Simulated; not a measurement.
# Ba2TiN2, PBE0: a self-consistent calculation at fixed positions

Program: an electronic-structure code (development build), plane waves with its own PAW datasets. The cell is a known structure type with other elements put in, at an estimated volume. It was generated, and needn't be a real material.

## Input

Lengths are in Å, energies in eV and positions fractional. Keys for the starting density, mixing and convergence are left out.

```yaml
crystal:
  lattice:
    - [0.0, 4.144061, 0.0]
    - [4.144061, 0.0, 0.0]
    - [2.07203, 2.07203, -6.515018]
  atoms:
    - { symbol: Ba, position: [0.3443, 0.3443, 0.3114], spin: 0.0 }
    - { symbol: Ba, position: [0.6557, 0.6557, 0.6886], spin: 0.0 }
    - { symbol: Ti, position: [0.0, 0.0, 0.0], spin: 1.0 }
    - { symbol: "N", position: [0.1411, 0.1411, 0.7178], spin: 0.0 }
    - { symbol: "N", position: [0.8589, 0.8589, 0.2822], spin: 0.0 }
kpoints:
  mp_grid: { grid: [3, 3, 2], shift: [0, 0, 0] }
magnetization:
  spin_polarized: true
scf:
  occupations: { method: methfessel_paxton, width: 0.0143 }
hamiltonian:
  pseudopotentials: { kind: paw }
  xc: pbe0
basis:
  ecutwfc: 420
```

## Result

The hybrid ran on the mesh above. Its free energy and density were then corrected to a 5×5×3 mesh, by adding the change that a PBE run showed between the two meshes.

- Free energy: -15176.1481 eV per cell, -3035.2296 eV per atom (its zero depends on the PAW datasets)
- Valence electrons: 42
- k-points at the start of the run: 8
- Spin: collinear
- Total spin moment of the cell: about 0.2 μB

Electrons near each atom are the smooth valence density's integral over a sphere (radii in Å: Ba 1.40, Ti 1.40, N 1.02). The spheres may overlap, only waves up to 11 Å⁻¹ are summed, and the values aren't ionic charges. The spin moments are the program's own, from other spheres that don't overlap.

| Atom | Electrons | Spin moment, μB |
|---|---|---|
| Ba 1 | 7.43 | 0.01 |
| Ba 2 | 7.43 | 0.01 |
| Ti 3 | 11.47 | 0.05 |
| N 4 | 4.85 | 0.00 |
| N 5 | 4.85 | 0.00 |

Long-wave Fourier components of the smooth valence density, as its integral over the cell times exp(-iG·r), in electrons:

| h k l | d, Å | Re | Im |
|---|---|---|---|
| 0 0 1 | 6.515 | 2.82 | 0.00 |
| 0 1 0 | 3.949 | 8.26 | 0.00 |
| 1 0 0 | 3.949 | 8.26 | 0.00 |
| 0 1 1 | 3.949 | 8.26 | 0.00 |
| 1 0 1 | 3.949 | 8.26 | 0.00 |
| 0 0 2 | 3.257 | -5.33 | 0.00 |
| 0 1 2 | 2.998 | 7.60 | 0.00 |
| 0 1 -1 | 2.998 | 7.60 | 0.00 |
| 1 0 2 | 2.998 | 7.60 | 0.00 |
| 1 0 -1 | 2.998 | 7.60 | 0.00 |
| 1 1 1 | 2.930 | 20.6 | 0.00 |
| 1 -1 0 | 2.930 | 20.6 | 0.00 |
| 1 1 0 | 2.672 | 3.08 | 0.00 |
| 1 1 2 | 2.672 | 3.09 | 0.00 |

This state isn't known to be the ground state. A hybrid can settle in a wrong state on a partly filled d or f shell, so these values are doubtful.
